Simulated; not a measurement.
# Li4H4LuMg, a composed functional: a self-consistent calculation at fixed positions

Program: an electronic-structure code (development build), plane waves with its own PAW datasets. The cell is a stack of two films. It was generated, and needn't be a real material.

## Input

Lengths are in Å, energies in eV and positions fractional. Keys for the starting density, mixing and convergence are left out.

```yaml
crystal:
  lattice:
    - [3.360435, 0.002597, 0.018909]
    - [0.002597, 3.359803, -0.00786]
    - [0.066983, -0.027844, 11.858051]
  atoms:
    - { symbol: Li, position: [0.492366, 0.648605, 0.074001] }
    - { symbol: Li, position: [0.018679, 0.15792, 0.201428] }
    - { symbol: Li, position: [0.497317, 0.640532, 0.33684] }
    - { symbol: Li, position: [0.982724, 0.149248, 0.474734] }
    - { symbol: H, position: [0.004508, 0.156097, 0.069088] }
    - { symbol: H, position: [0.49311, 0.666954, 0.205323] }
    - { symbol: H, position: [0.015904, 0.182056, 0.35705] }
    - { symbol: H, position: [0.506894, 0.606781, 0.454753] }
    - { symbol: Lu, position: [0.628074, 0.053148, 0.854183] }
    - { symbol: Mg, position: [0.118948, 0.547464, 0.660896] }
kpoints:
  mp_grid: { grid: [5, 5, 2], shift: [0.0, 0.5, 0.0] }
magnetization:
  spin_polarized: false
scf:
  occupations: { method: methfessel_paxton, width: 0.1375 }
  lower_state_search: "off"
hamiltonian:
  pseudopotentials: { kind: paw }
  xc: { exchange: { slater: 0.88, rpbe: 0.12 }, correlation: pbe }
basis:
  ecutwfc: 420
```

## Result

- Free energy: -17203.2053 eV per cell, -1720.3205 eV per atom (its zero depends on the PAW datasets)
- Energy extrapolated to zero smearing: -17203.2038 eV per cell
- Valence electrons: 51
- k-points at the start of the run: 26
- Spin: not polarised

Electrons near each atom are the smooth valence density's integral over a sphere (radii in Å: Li 1.40, H 0.66, Lu 1.40, Mg 1.40). The spheres may overlap, only waves up to 11 Å⁻¹ are summed, and the values aren't ionic charges.

| Atom | Electrons |
|---|---|
| Li 1 | 2.86 |
| Li 2 | 2.91 |
| Li 3 | 3.23 |
| Li 4 | 2.97 |
| H 5 | 0.57 |
| H 6 | 0.64 |
| H 7 | 0.64 |
| H 8 | 0.60 |
| Lu 9 | 22.78 |
| Mg 10 | 8.85 |

Long-wave Fourier components of the smooth valence density, as its integral over the cell times exp(-iG·r), in electrons:

| h k l | d, Å | Re | Im |
|---|---|---|---|
| 0 0 1 | 11.857 | 8.31 | 18.1 |
| 0 0 2 | 5.929 | -8.64 | 13.3 |
| 0 0 3 | 3.953 | -11.5 | 5.07 |
| 1 0 0 | 3.360 | -7.22 | 7.80 |
| 0 1 0 | 3.360 | 9.55 | -4.05 |
| 1 0 1 | 3.243 | -18.0 | 5.19 |
| 0 1 -1 | 3.236 | 10.3 | -11.3 |
| 0 1 1 | 3.228 | 16.2 | 4.54 |
| 1 0 -1 | 3.223 | -5.23 | 14.8 |
| 0 0 4 | 2.964 | -18.8 | -3.04 |
| 1 0 2 | 2.938 | -15.1 | -17.0 |
| 0 1 -2 | 2.929 | -8.08 | -20.5 |
| 0 1 2 | 2.917 | 5.82 | 21.0 |
| 1 0 -2 | 2.909 | 17.1 | 15.6 |

This state isn't known to be the ground state.
